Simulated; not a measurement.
# Bi8Cr5Cs, r2SCAN: a self-consistent calculation at fixed positions

Program: an electronic-structure code (development build), plane waves with its own PAW datasets. The cell is a known structure type with other elements put in, then strained and with its atoms displaced. It was generated, and needn't be a real material.

## Input

Lengths are in Å, energies in eV and positions fractional. Keys for the starting density, mixing and convergence are left out.

```yaml
crystal:
  lattice:
    - [0.050043, 3.769721, 0.092485]
    - [9.918592, -1.754685, 0.167727]
    - [2.215296, -0.190964, -9.164396]
  atoms:
    - { symbol: Bi, position: [0.90474, 0.851349, 0.646835] }
    - { symbol: Bi, position: [0.984561, 0.147488, 0.352359] }
    - { symbol: Cr, position: [0.86949, 0.605755, 0.82932], spin: 3.0 }
    - { symbol: Cr, position: [0.216278, 0.441864, 0.156842], spin: 3.0 }
    - { symbol: Bi, position: [0.766359, 0.320081, 0.02433] }
    - { symbol: Bi, position: [0.366869, 0.70344, 0.966679] }
    - { symbol: Cr, position: [0.136327, 0.316415, 0.516766], spin: 3.0 }
    - { symbol: Cr, position: [0.891553, 0.687058, 0.449075], spin: 3.0 }
    - { symbol: Bi, position: [0.54779, 0.166832, 0.699144] }
    - { symbol: Bi, position: [0.367614, 0.819215, 0.298498] }
    - { symbol: Bi, position: [0.275613, 0.505084, 0.721389] }
    - { symbol: Bi, position: [0.714711, 0.477449, 0.359325] }
    - { symbol: Cr, position: [0.445629, 0.997323, 0.508019], spin: 3.0 }
    - { symbol: Cs, position: [0.087745, 0.010325, 0.994198] }
kpoints:
  mp_grid: { grid: [5, 2, 2], shift: [0.5, 0.0, 0.5] }
magnetization:
  spin_polarized: true
scf:
  occupations: { method: fermi_dirac }
hamiltonian:
  pseudopotentials: { kind: paw }
  xc: r2scan
basis:
  ecutwfc: 500
```

## Result

- Free energy: -121880.2712 eV per cell, -8705.7337 eV per atom (its zero depends on the PAW datasets)
- Energy extrapolated to zero smearing: -121880.1319 eV per cell
- Valence electrons: 199
- k-points at the start of the run: 10
- Spin: collinear
- Total spin moment of the cell: about 13.9 μB

Electrons near each atom are the smooth valence density's integral over a sphere (radii in Å: Bi 1.40, Cr 1.40, Cs 1.40). The spheres may overlap, only waves up to 11 Å⁻¹ are summed, and the values aren't ionic charges. The spin moments are the program's own, from other spheres that don't overlap.

| Atom | Electrons | Spin moment, μB |
|---|---|---|
| Bi 1 | 13.12 | -0.12 |
| Bi 2 | 13.07 | -0.08 |
| Cr 3 | 13.79 | 2.51 |
| Cr 4 | 13.31 | 3.10 |
| Bi 5 | 13.01 | -0.06 |
| Bi 6 | 13.06 | -0.07 |
| Cr 7 | 13.37 | 2.98 |
| Cr 8 | 13.52 | 2.89 |
| Bi 9 | 13.00 | -0.12 |
| Bi 10 | 13.09 | -0.09 |
| Bi 11 | 13.09 | -0.06 |
| Bi 12 | 13.20 | -0.11 |
| Cr 13 | 13.51 | 2.85 |
| Cs 14 | 6.76 | -0.04 |

Long-wave Fourier components of the smooth valence density, as its integral over the cell times exp(-iG·r), in electrons:

| h k l | d, Å | Re | Im |
|---|---|---|---|
| 0 1 0 | 9.711 | -20.5 | 3.15 |
| 0 0 1 | 9.202 | -26.8 | 2.33 |
| 0 1 1 | 7.537 | -26.1 | 3.74 |
| 0 1 -1 | 6.060 | -12.3 | 1.45 |
| 0 2 0 | 4.855 | -1.40 | 0.18 |
| 0 2 1 | 4.735 | 17.2 | -0.87 |
| 0 0 2 | 4.601 | 10.6 | 10.7 |
| 0 1 2 | 4.554 | -7.47 | -12.1 |
| 0 2 -1 | 3.957 | -19.2 | -2.57 |
| 0 1 -2 | 3.850 | 27.2 | 2.53 |
| 0 2 2 | 3.769 | 15.5 | 2.20 |
| 1 0 0 | 3.722 | 11.0 | -5.23 |
| 1 -1 0 | 3.672 | -12.4 | 0.24 |
| 1 -1 -1 | 3.518 | -23.6 | 6.47 |

This state isn't known to be the ground state.
